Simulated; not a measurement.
# Mg2B4, r2SCAN: a self-consistent calculation at fixed positions

Program: an electronic-structure code (development build), plane waves with its own PAW datasets. The cell is strained, with displaced atoms. It was generated, and needn't be a real material.

## Input

Lengths are in Å, energies in eV and positions fractional. Keys for the starting density, mixing and convergence are left out.

```yaml
crystal:
  lattice:
    - [1.618185, 2.746869, -3.411335]
    - [-1.631412, 2.859081, 0.079425]
    - [1.524957, 2.902193, 3.488423]
  atoms:
    - { symbol: Mg, position: [0.974279, 0.079297, 0.995888] }
    - { symbol: Mg, position: [0.498111, 0.005977, 0.496915] }
    - { symbol: B, position: [0.409732, 0.331053, 0.931547] }
    - { symbol: B, position: [0.941763, 0.324401, 0.430414] }
    - { symbol: B, position: [0.048715, 0.662452, 0.595603] }
    - { symbol: B, position: [0.579843, 0.652476, 0.091417] }
kpoints:
  mp_grid: { grid: [4, 6, 4], shift: [0.5, 0.0, 0.5] }
magnetization:
  spin_polarized: false
scf:
  occupations: { method: fermi_dirac }
  lower_state_search: "off"
hamiltonian:
  pseudopotentials: { kind: paw }
  xc: r2scan
basis:
  ecutwfc: 500
```

## Result

- Free energy: -4479.0597 eV per cell, -746.5100 eV per atom (its zero depends on the PAW datasets)
- Energy extrapolated to zero smearing: -4479.0335 eV per cell
- Valence electrons: 32
- k-points at the start of the run: 48
- Spin: not polarised

Electrons near each atom are the smooth valence density's integral over a sphere (radii in Å: Mg 1.40, B 1.15). The spheres may overlap, only waves up to 11 Å⁻¹ are summed, and the values aren't ionic charges.

| Atom | Electrons |
|---|---|
| Mg 1 | 9.24 |
| Mg 2 | 9.19 |
| B 3 | 2.92 |
| B 4 | 2.99 |
| B 5 | 3.02 |
| B 6 | 2.92 |

Long-wave Fourier components of the smooth valence density, as its integral over the cell times exp(-iG·r), in electrons:

| h k l | d, Å | Re | Im |
|---|---|---|---|
| 1 0 0 | 4.316 | 0.26 | 1.23 |
| 0 0 1 | 4.311 | 0.05 | 0.09 |
| 1 0 -1 | 3.447 | 8.20 | 0.21 |
| 0 1 1 | 3.028 | -1.00 | -3.14 |
| 1 1 0 | 2.912 | -0.83 | -2.18 |
| 1 1 1 | 2.839 | 11.5 | -2.20 |
| 0 1 0 | 2.814 | 10.3 | -3.71 |
| 1 0 1 | 2.765 | 10.6 | 1.65 |
| 0 1 2 | 2.239 | 13.0 | -2.79 |
| 1 -1 -1 | 2.228 | 12.3 | 3.89 |
| 2 0 0 | 2.158 | 13.3 | 2.15 |
| 0 0 2 | 2.155 | 13.3 | 0.33 |
| 2 1 0 | 2.147 | 12.7 | -1.04 |
| 1 1 -1 | 2.134 | 13.0 | -2.15 |

This state isn't known to be the ground state.
